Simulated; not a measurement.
# F4V2, r2SCAN +U: a self-consistent calculation at fixed positions

Program: an electronic-structure code (development build), plane waves with its own PAW datasets. The cell matches entry 1536149 of the Crystallography Open Database, at 1.020 times its volume per atom.

## Input

Lengths are in Å, energies in eV and positions fractional. Keys for the starting density, mixing and convergence are left out.

```yaml
crystal:
  lattice:
    - [4.83405136, 0.0, 0.0]
    - [0.0, 4.83405136, 0.0]
    - [0.0, 0.0, 3.25591425]
  atoms:
    - { symbol: F, position: [0.305, 0.305, 0.0] }
    - { symbol: F, position: [0.195, 0.805, 0.5] }
    - { symbol: F, position: [0.695, 0.695, 0.0] }
    - { symbol: F, position: [0.805, 0.195, 0.5] }
    - { symbol: V, position: [0.0, 0.0, 0.0] }
    - { symbol: V, position: [0.5, 0.5, 0.5] }
kpoints:
  mp_grid: { grid: [4, 4, 6], shift: [0.5, 0.5, 0.0] }
magnetization:
  spin_polarized: true
scf:
  occupations: { method: fermi_dirac }
hamiltonian:
  pseudopotentials: { kind: paw }
  xc: r2scan
  hubbard: { projectors: atomic, sites: [{ species: V, l: d, u_eff: 1.01 }] }
basis:
  ecutwfc: 500
```

## Result

- Free energy: -9078.9339 eV per cell, -1513.1557 eV per atom (its zero depends on the PAW datasets)
- Energy extrapolated to zero smearing: -9078.9339 eV per cell
- Valence electrons: 54
- k-points at the start of the run: 12
- Spin: collinear
- Total spin moment of the cell: about 6.0 μB

Electrons near each atom are the smooth valence density's integral over a sphere (radii in Å: F 0.96, V 1.40). The spheres may overlap, only waves up to 11 Å⁻¹ are summed, and the values aren't ionic charges. The spin moments are the program's own, from other spheres that don't overlap.

| Atom | Electrons | Spin moment, μB |
|---|---|---|
| F 1 | 6.78 | 0.03 |
| F 2 | 6.78 | 0.03 |
| F 3 | 6.78 | 0.03 |
| F 4 | 6.78 | 0.03 |
| V 5 | 12.16 | 2.30 |
| V 6 | 12.16 | 2.30 |

Long-wave Fourier components of the smooth valence density, as its integral over the cell times exp(-iG·r), in electrons:

| h k l | d, Å | Re | Im |
|---|---|---|---|
| 1 1 0 | 3.418 | 20.7 | 0.00 |
| 1 -1 0 | 3.418 | 20.7 | 0.00 |
| 0 1 1 | 2.700 | 8.56 | 0.00 |
| 0 1 -1 | 2.700 | 8.56 | 0.00 |
| 1 0 1 | 2.700 | 8.56 | 0.00 |
| 1 0 -1 | 2.700 | 8.56 | 0.00 |
| 0 2 0 | 2.417 | -0.47 | 0.00 |
| 2 0 0 | 2.417 | -0.47 | 0.00 |
| 1 1 1 | 2.358 | -16.6 | 0.00 |
| 1 1 -1 | 2.358 | -16.6 | 0.00 |
| 1 -1 1 | 2.358 | 16.6 | 0.00 |
| 1 -1 -1 | 2.358 | 16.6 | 0.00 |
| 1 2 0 | 2.162 | 10.4 | 0.00 |
| 1 -2 0 | 2.162 | -10.4 | 0.00 |

This state isn't known to be the ground state.
